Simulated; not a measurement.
# Zr5DyAl2Fe, a composed functional: a self-consistent calculation at fixed positions

Program: an electronic-structure code (development build), plane waves with its own PAW datasets. The cell is a crystal's, with a point defect. It was generated, and needn't be a real material.

## Input

Lengths are in Å, energies in eV and positions fractional. Keys for the starting density, mixing and convergence are left out.

```yaml
crystal:
  lattice:
    - [8.244243, -0.000204, 0.000173]
    - [-4.122298, 7.139486, -9.9e-05]
    - [7.4e-05, -6.0e-06, 3.497863]
  atoms:
    - { symbol: Zr, position: [0.250362, 0.997505, 0.567397] }
    - { symbol: Dy, position: [0.74068, 0.758548, 0.53299] }
    - { symbol: Zr, position: [0.988978, 0.239095, 0.510398] }
    - { symbol: Al, position: [0.327525, 0.680961, 0.513145] }
    - { symbol: Al, position: [0.664446, 0.363028, 0.449975] }
    - { symbol: Fe, position: [0.996134, 0.019515, 0.022322] }
    - { symbol: Zr, position: [0.587504, 0.984411, 0.007087] }
    - { symbol: Zr, position: [0.386877, 0.367039, 0.010553] }
    - { symbol: Zr, position: [0.032715, 0.607315, 0.073181] }
kpoints:
  mp_grid: { grid: [3, 3, 5], shift: [0.0, 0.0, 0.5] }
magnetization:
  spin_polarized: false
scf:
  occupations: { method: fermi_dirac }
  lower_state_search: "off"
hamiltonian:
  pseudopotentials: { kind: paw }
  xc:
    exchange: { pbe: { weight: 1.0, kappa: 0.64, mu: 0.1718 } }
    correlation: pbe
basis:
  ecutwfc: 420
```

## Result

- Free energy: -36815.6128 eV per cell, -4090.6236 eV per atom (its zero depends on the PAW datasets)
- Energy extrapolated to zero smearing: -36815.1053 eV per cell
- Valence electrons: 102
- k-points at the start of the run: 23
- Spin: not polarised

Electrons near each atom are the smooth valence density's integral over a sphere (radii in Å: Zr 1.40, Dy 1.40, Al 1.40, Fe 1.40). The spheres may overlap, only waves up to 11 Å⁻¹ are summed, and the values aren't ionic charges.

| Atom | Electrons |
|---|---|
| Zr 1 | 9.95 |
| Dy 2 | 18.01 |
| Zr 3 | 10.03 |
| Al 4 | 2.15 |
| Al 5 | 2.00 |
| Fe 6 | 15.83 |
| Zr 7 | 9.89 |
| Zr 8 | 9.89 |
| Zr 9 | 9.91 |

Long-wave Fourier components of the smooth valence density, as its integral over the cell times exp(-iG·r), in electrons:

| h k l | d, Å | Re | Im |
|---|---|---|---|
| 1 -1 0 | 7.140 | 23.3 | 4.17 |
| 1 0 0 | 7.139 | 15.5 | 5.22 |
| 0 1 0 | 7.139 | 19.8 | 6.18 |
| 2 -1 0 | 4.122 | -6.93 | 12.1 |
| 1 -2 0 | 4.122 | 2.53 | 1.21 |
| 1 1 0 | 4.122 | -10.3 | 0.04 |
| 2 -2 0 | 3.570 | 23.6 | 3.85 |
| 2 0 0 | 3.570 | 8.17 | -2.24 |
| 0 2 0 | 3.570 | 5.18 | -0.57 |
| 0 0 1 | 3.498 | 3.50 | 0.36 |
| 1 -1 1 | 3.141 | -3.51 | 3.55 |
| 1 0 1 | 3.141 | 1.78 | -12.6 |
| 0 1 -1 | 3.141 | 4.54 | -12.2 |
| 0 1 1 | 3.141 | 1.92 | -5.47 |

This state isn't known to be the ground state.
